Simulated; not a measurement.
# C6CrF, PBE: a self-consistent calculation at fixed positions

Program: an electronic-structure code (development build), plane waves with its own PAW datasets. The cell is a known structure type with other elements put in, then strained and with its atoms displaced. It was generated, and needn't be a real material.

## Input

Lengths are in Å, energies in eV and positions fractional. Keys for the starting density, mixing and convergence are left out.

```yaml
crystal:
  lattice:
    - [4.695401, 0.108207, -0.125229]
    - [-2.253991, 3.814418, -0.038875]
    - [-0.178594, -2.687677, 4.212946]
  atoms:
    - { symbol: C, position: [0.238509, 0.846516, 0.778267] }
    - { symbol: C, position: [0.928729, 0.169817, 0.775901] }
    - { symbol: C, position: [0.615657, 0.544192, 0.778233] }
    - { symbol: C, position: [0.753308, 0.141439, 0.210396] }
    - { symbol: C, position: [0.076174, 0.832884, 0.221393] }
    - { symbol: C, position: [0.379239, 0.463878, 0.221609] }
    - { symbol: Cr, position: [0.002267, 0.007359, 0.998873] }
    - { symbol: F, position: [0.49725, 0.990479, 0.489657] }
kpoints:
  mp_grid: { grid: [5, 6, 4], shift: [0.0, 0.0, 0.0] }
magnetization:
  spin_polarized: false
scf:
  occupations: { method: fermi_dirac }
  lower_state_search: "off"
hamiltonian:
  pseudopotentials: { kind: paw }
  xc: pbe
basis:
  ecutwfc: 420
```

## Result

- Free energy: -5658.7147 eV per cell, -707.3393 eV per atom (its zero depends on the PAW datasets)
- Energy extrapolated to zero smearing: -5658.6522 eV per cell
- Valence electrons: 45
- k-points at the start of the run: 62
- Spin: not polarised

Electrons near each atom are the smooth valence density's integral over a sphere (radii in Å: C 1.06, Cr 1.40, F 0.96). The spheres may overlap, only waves up to 11 Å⁻¹ are summed, and the values aren't ionic charges.

| Atom | Electrons |
|---|---|
| C 1 | 3.35 |
| C 2 | 3.55 |
| C 3 | 3.57 |
| C 4 | 3.38 |
| C 5 | 3.47 |
| C 6 | 3.67 |
| Cr 7 | 17.30 |
| F 8 | 6.63 |

Long-wave Fourier components of the smooth valence density, as its integral over the cell times exp(-iG·r), in electrons:

| h k l | d, Å | Re | Im |
|---|---|---|---|
| 0 0 1 | 4.137 | 8.40 | -0.24 |
| 1 0 0 | 3.802 | 6.16 | -0.38 |
| 1 -1 0 | 3.766 | 5.91 | 0.83 |
| 0 1 -1 | 3.741 | 6.13 | -0.48 |
| 1 0 -1 | 3.535 | 16.8 | -0.47 |
| 1 -1 1 | 3.292 | 15.9 | 0.69 |
| 0 1 0 | 3.207 | 15.8 | 0.02 |
| 0 1 -2 | 2.481 | 13.1 | -0.82 |
| 1 -1 -1 | 2.457 | 12.7 | -0.26 |
| 1 0 1 | 2.389 | 12.3 | 0.47 |
| 2 -1 0 | 2.343 | 8.14 | -0.01 |
| 1 1 -1 | 2.301 | 7.57 | -0.45 |
| 1 -2 1 | 2.215 | 7.57 | 0.42 |
| 1 0 -2 | 2.194 | 2.62 | 0.39 |

This state isn't known to be the ground state.
